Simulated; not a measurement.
# B2N4Li6, PBE: a self-consistent calculation at fixed positions

Program: an electronic-structure code (development build), plane waves with its own PAW datasets. The cell is strained, with displaced atoms. It was generated, and needn't be a real material.

## Input

Lengths are in Å, energies in eV and positions fractional. Keys for the starting density, mixing and convergence are left out.

```yaml
crystal:
  lattice:
    - [4.552934, 0.01369, -0.047509]
    - [0.01369, 4.546639, 0.0552]
    - [-0.053809, 0.062519, 5.176457]
  atoms:
    - { symbol: B, position: [0.996247, 0.015715, 0.013072] }
    - { symbol: B, position: [0.493372, 0.499472, 0.500402] }
    - { symbol: "N", position: [0.295043, 0.296016, 0.503058] }
    - { symbol: "N", position: [0.199781, 0.806003, 0.013263] }
    - { symbol: "N", position: [0.693842, 0.704302, 0.501091] }
    - { symbol: "N", position: [0.779747, 0.196592, 0.99565] }
    - { symbol: Li, position: [0.004483, 0.49351, 0.261488] }
    - { symbol: Li, position: [0.996375, 0.495067, 0.75495] }
    - { symbol: Li, position: [0.494064, 0.012094, 0.243985] }
    - { symbol: Li, position: [0.494374, 0.98645, 0.752293] }
    - { symbol: Li, position: [0.016678, 0.012427, 0.501807] }
    - { symbol: Li, position: [0.503778, 0.497169, 0.993978] }
kpoints:
  mp_grid: { grid: [4, 4, 4], shift: [0.5, 0.0, 0.5] }
magnetization:
  spin_polarized: false
scf:
  occupations: { method: fermi_dirac }
  lower_state_search: "off"
hamiltonian:
  pseudopotentials: { kind: paw }
  xc: pbe
basis:
  ecutwfc: 420
```

## Result

- Free energy: -3085.5067 eV per cell, -257.1256 eV per atom (its zero depends on the PAW datasets)
- Energy extrapolated to zero smearing: -3085.5067 eV per cell
- Valence electrons: 44
- k-points at the start of the run: 32
- Spin: not polarised

Electrons near each atom are the smooth valence density's integral over a sphere (radii in Å: B 1.15, N 1.02, Li 1.40). The spheres may overlap, only waves up to 11 Å⁻¹ are summed, and the values aren't ionic charges.

| Atom | Electrons |
|---|---|
| B 1 | 4.75 |
| B 2 | 4.75 |
| N 3 | 5.24 |
| N 4 | 5.16 |
| N 5 | 5.18 |
| N 6 | 5.25 |
| Li 7 | 3.42 |
| Li 8 | 3.35 |
| Li 9 | 3.56 |
| Li 10 | 3.50 |
| Li 11 | 3.43 |
| Li 12 | 3.43 |

Long-wave Fourier components of the smooth valence density, as its integral over the cell times exp(-iG·r), in electrons:

| h k l | d, Å | Re | Im |
|---|---|---|---|
| 0 0 1 | 5.175 | 0.00 | -0.19 |
| 1 0 0 | 4.552 | -0.60 | -0.35 |
| 0 1 0 | 4.546 | 0.46 | -0.58 |
| 0 1 1 | 3.457 | 4.29 | -0.34 |
| 1 0 -1 | 3.454 | 3.80 | 0.90 |
| 1 0 1 | 3.383 | 2.74 | 0.32 |
| 0 1 -1 | 3.375 | 3.95 | 0.24 |
| 1 1 0 | 3.227 | 0.03 | -0.50 |
| 1 -1 0 | 3.206 | 0.05 | -0.07 |
| 1 -1 -1 | 2.765 | -11.9 | -0.81 |
| 1 1 1 | 2.741 | 12.4 | 0.49 |
| 1 1 -1 | 2.735 | 11.7 | 0.98 |
| 1 -1 1 | 2.687 | -12.3 | -0.35 |
| 0 0 2 | 2.587 | 10.7 | -0.30 |

This state isn't known to be the ground state.
